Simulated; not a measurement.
# Cs2TeBr6, a composed functional: a self-consistent calculation at fixed positions

Program: an electronic-structure code (development build), plane waves with its own PAW datasets. The cell matches entry 1541441 of the Crystallography Open Database, at 1.049 times its volume per atom.

## Input

Lengths are in Å, energies in eV and positions fractional. Keys for the starting density, mixing and convergence are left out.

```yaml
crystal:
  lattice:
    - [0.0, 5.53136023, 5.53136023]
    - [5.53136023, 0.0, 5.53136023]
    - [5.53136023, 5.53136023, 0.0]
  atoms:
    - { symbol: Cs, position: [0.25, 0.25, 0.25] }
    - { symbol: Cs, position: [0.75, 0.75, 0.75] }
    - { symbol: Te, position: [0.0, 0.0, 0.0] }
    - { symbol: Br, position: [0.76, 0.24, 0.24] }
    - { symbol: Br, position: [0.24, 0.76, 0.24] }
    - { symbol: Br, position: [0.24, 0.76, 0.76] }
    - { symbol: Br, position: [0.76, 0.24, 0.76] }
    - { symbol: Br, position: [0.24, 0.24, 0.76] }
    - { symbol: Br, position: [0.76, 0.76, 0.24] }
kpoints:
  mp_grid: { grid: [3, 3, 3], shift: [0.0, 0.0, 0.0] }
magnetization:
  spin_polarized: false
scf:
  occupations: { method: fermi_dirac }
  lower_state_search: "off"
hamiltonian:
  pseudopotentials: { kind: paw }
  xc: { exchange: r2scan, correlation: pbe }
basis:
  ecutwfc: 500
```

## Result

- Free energy: -35131.1229 eV per cell, -3903.4581 eV per atom (its zero depends on the PAW datasets)
- Energy extrapolated to zero smearing: -35131.1229 eV per cell
- Valence electrons: 76
- k-points at the start of the run: 4
- Spin: not polarised

Electrons near each atom are the smooth valence density's integral over a sphere (radii in Å: Cs 1.40, Te 1.40, Br 1.40). The spheres may overlap, only waves up to 11 Å⁻¹ are summed, and the values aren't ionic charges.

| Atom | Electrons |
|---|---|
| Cs 1 | 6.69 |
| Cs 2 | 6.69 |
| Te 3 | 13.85 |
| Br 4 | 6.12 |
| Br 5 | 6.12 |
| Br 6 | 6.12 |
| Br 7 | 6.12 |
| Br 8 | 6.12 |
| Br 9 | 6.12 |

Long-wave Fourier components of the smooth valence density, as its integral over the cell times exp(-iG·r), in electrons:

| h k l | d, Å | Re | Im |
|---|---|---|---|
| 0 1 0 | 6.387 | 15.9 | 0.00 |
| 1 0 0 | 6.387 | 15.9 | 0.00 |
| 1 1 1 | 6.387 | 15.9 | 0.00 |
| 0 0 1 | 6.387 | 15.9 | 0.00 |
| 0 1 1 | 5.531 | 11.6 | 0.00 |
| 1 0 1 | 5.531 | 11.6 | 0.00 |
| 1 1 0 | 5.531 | 11.6 | 0.00 |
| 1 2 1 | 3.911 | 11.7 | 0.00 |
| 2 1 1 | 3.911 | 11.7 | 0.00 |
| 0 1 -1 | 3.911 | 11.7 | 0.00 |
| 1 0 -1 | 3.911 | 11.7 | 0.00 |
| 1 1 2 | 3.911 | 11.7 | 0.00 |
| 1 -1 0 | 3.911 | 11.7 | 0.00 |
| 0 1 2 | 3.336 | 9.53 | 0.00 |

This state isn't known to be the ground state.
